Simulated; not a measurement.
# Al2Mo2O8, a composed functional: a self-consistent calculation at fixed positions

Program: an electronic-structure code (development build), plane waves with its own PAW datasets. The cell is a known structure type with other elements put in, at an estimated volume. It was generated, and needn't be a real material.

## Input

Lengths are in Å, energies in eV and positions fractional. Keys for the starting density, mixing and convergence are left out.

```yaml
crystal:
  lattice:
    - [4.48195081, 2.81944375, 0.0]
    - [4.48195081, -2.81944375, 0.0]
    - [0.17934723, 0.0, -4.48478836]
  atoms:
    - { symbol: Al, position: [0.259, 0.259, 0.5142] }
    - { symbol: Al, position: [0.741, 0.741, 0.4858] }
    - { symbol: Mo, position: [0.7716, 0.2284, 0.0] }
    - { symbol: Mo, position: [0.2284, 0.7716, 0.0] }
    - { symbol: O, position: [0.3953, 0.9055, 0.6988] }
    - { symbol: O, position: [0.0945, 0.6047, 0.3012] }
    - { symbol: O, position: [0.6047, 0.0945, 0.3012] }
    - { symbol: O, position: [0.9055, 0.3953, 0.6988] }
    - { symbol: O, position: [0.1141, 0.1141, 0.2209] }
    - { symbol: O, position: [0.8859, 0.8859, 0.7791] }
    - { symbol: O, position: [0.4023, 0.4023, 0.8025] }
    - { symbol: O, position: [0.5977, 0.5977, 0.1975] }
kpoints:
  mp_grid: { grid: [4, 4, 4], shift: [0.0, 0.0, 0.5] }
magnetization:
  spin_polarized: false
scf:
  occupations: { method: fermi_dirac }
  lower_state_search: "off"
hamiltonian:
  pseudopotentials: { kind: paw }
  xc: { exchange: r2scan, correlation: pbesol }
basis:
  ecutwfc: 500
```

## Result

- Free energy: -15605.2009 eV per cell, -1300.4334 eV per atom (its zero depends on the PAW datasets)
- Energy extrapolated to zero smearing: -15605.2003 eV per cell
- Valence electrons: 82
- k-points at the start of the run: 20
- Spin: not polarised

Electrons near each atom are the smooth valence density's integral over a sphere (radii in Å: Al 1.40, Mo 1.40, O 0.95). The spheres may overlap, only waves up to 11 Å⁻¹ are summed, and the values aren't ionic charges.

| Atom | Electrons |
|---|---|
| Al 1 | 4.08 |
| Al 2 | 4.08 |
| Mo 3 | 13.77 |
| Mo 4 | 13.77 |
| O 5 | 5.94 |
| O 6 | 5.94 |
| O 7 | 5.94 |
| O 8 | 5.94 |
| O 9 | 5.89 |
| O 10 | 5.89 |
| O 11 | 5.90 |
| O 12 | 5.90 |

Long-wave Fourier components of the smooth valence density, as its integral over the cell times exp(-iG·r), in electrons:

| h k l | d, Å | Re | Im |
|---|---|---|---|
| 0 1 0 | 4.772 | 2.40 | 0.00 |
| 1 0 0 | 4.772 | 2.40 | 0.00 |
| 0 0 1 | 4.485 | 16.4 | 0.00 |
| 1 1 0 | 4.478 | 16.1 | 0.00 |
| 0 1 1 | 3.303 | 0.66 | 0.00 |
| 1 0 1 | 3.303 | 0.66 | 0.00 |
| 1 1 1 | 3.234 | 19.7 | 0.00 |
| 0 1 -1 | 3.234 | 1.32 | 0.00 |
| 1 0 -1 | 3.234 | 1.32 | 0.00 |
| 1 1 -1 | 3.107 | 20.1 | 0.00 |
| 1 -1 0 | 2.819 | -12.9 | 0.00 |
| 1 2 0 | 2.639 | -0.89 | 0.00 |
| 2 1 0 | 2.639 | -0.89 | 0.00 |
| 1 -1 1 | 2.387 | -2.51 | 0.00 |

This state isn't known to be the ground state.
